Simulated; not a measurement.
# P2V6As2, r2SCAN: a self-consistent calculation at fixed positions

Program: an electronic-structure code (development build), plane waves with its own PAW datasets. The cell is a known structure type with other elements put in, then strained and with its atoms displaced. It was generated, and needn't be a real material.

## Input

Lengths are in Å, energies in eV and positions fractional. Keys for the starting density, mixing and convergence are left out.

```yaml
crystal:
  lattice:
    - [3.309808, 0.065992, -0.041355]
    - [1.547941, -5.226641, -0.013117]
    - [0.101789, 0.011481, -8.183294]
  atoms:
    - { symbol: P, position: [0.496562, 0.994028, 0.003577] }
    - { symbol: P, position: [0.521759, 0.001703, 0.494103] }
    - { symbol: V, position: [0.14738, 0.716208, 0.941992] }
    - { symbol: V, position: [0.875135, 0.260387, 0.445562] }
    - { symbol: V, position: [0.836204, 0.265347, 0.039474] }
    - { symbol: V, position: [0.103121, 0.763059, 0.551121] }
    - { symbol: As, position: [0.73487, 0.49015, 0.743146] }
    - { symbol: As, position: [0.233467, 0.522732, 0.262367] }
    - { symbol: V, position: [0.444506, 0.092574, 0.757392] }
    - { symbol: V, position: [0.576175, 0.915398, 0.248739] }
kpoints:
  mp_grid: { grid: [6, 4, 3], shift: [0.5, 0.0, 0.5] }
magnetization:
  spin_polarized: false
scf:
  occupations: { method: fermi_dirac, width: 0.1058 }
  lower_state_search: "off"
hamiltonian:
  pseudopotentials: { kind: paw }
  xc: r2scan
basis:
  ecutwfc: 500
```

## Result

- Free energy: -28752.1507 eV per cell, -2875.2151 eV per atom (its zero depends on the PAW datasets)
- Energy extrapolated to zero smearing: -28751.9766 eV per cell
- Valence electrons: 118
- k-points at the start of the run: 36
- Spin: not polarised

Electrons near each atom are the smooth valence density's integral over a sphere (radii in Å: P 1.39, V 1.40, As 1.40). The spheres may overlap, only waves up to 11 Å⁻¹ are summed, and the values aren't ionic charges.

| Atom | Electrons |
|---|---|
| P 1 | 6.15 |
| P 2 | 6.31 |
| V 3 | 12.42 |
| V 4 | 12.61 |
| V 5 | 12.48 |
| V 6 | 12.70 |
| As 7 | 14.33 |
| As 8 | 14.28 |
| V 9 | 12.61 |
| V 10 | 12.80 |

Long-wave Fourier components of the smooth valence density, as its integral over the cell times exp(-iG·r), in electrons:

| h k l | d, Å | Re | Im |
|---|---|---|---|
| 0 0 1 | 8.181 | -0.90 | 0.86 |
| 0 1 0 | 5.256 | -2.71 | 0.46 |
| 0 1 -1 | 4.427 | -1.79 | -0.14 |
| 0 1 1 | 4.418 | -0.76 | -1.43 |
| 0 0 2 | 4.091 | -5.54 | 3.96 |
| 0 1 -2 | 3.232 | 7.09 | 0.21 |
| 0 1 2 | 3.225 | 9.41 | -3.22 |
| 1 0 0 | 3.192 | 2.89 | 2.76 |
| 1 1 0 | 3.119 | 5.09 | 3.21 |
| 1 0 1 | 2.998 | -9.15 | -1.59 |
| 1 0 -1 | 2.949 | 1.99 | 1.29 |
| 1 1 1 | 2.937 | 10.5 | 2.18 |
| 1 1 -1 | 2.893 | -9.33 | -1.29 |
| 0 0 3 | 2.727 | 2.93 | 1.03 |

This state isn't known to be the ground state.
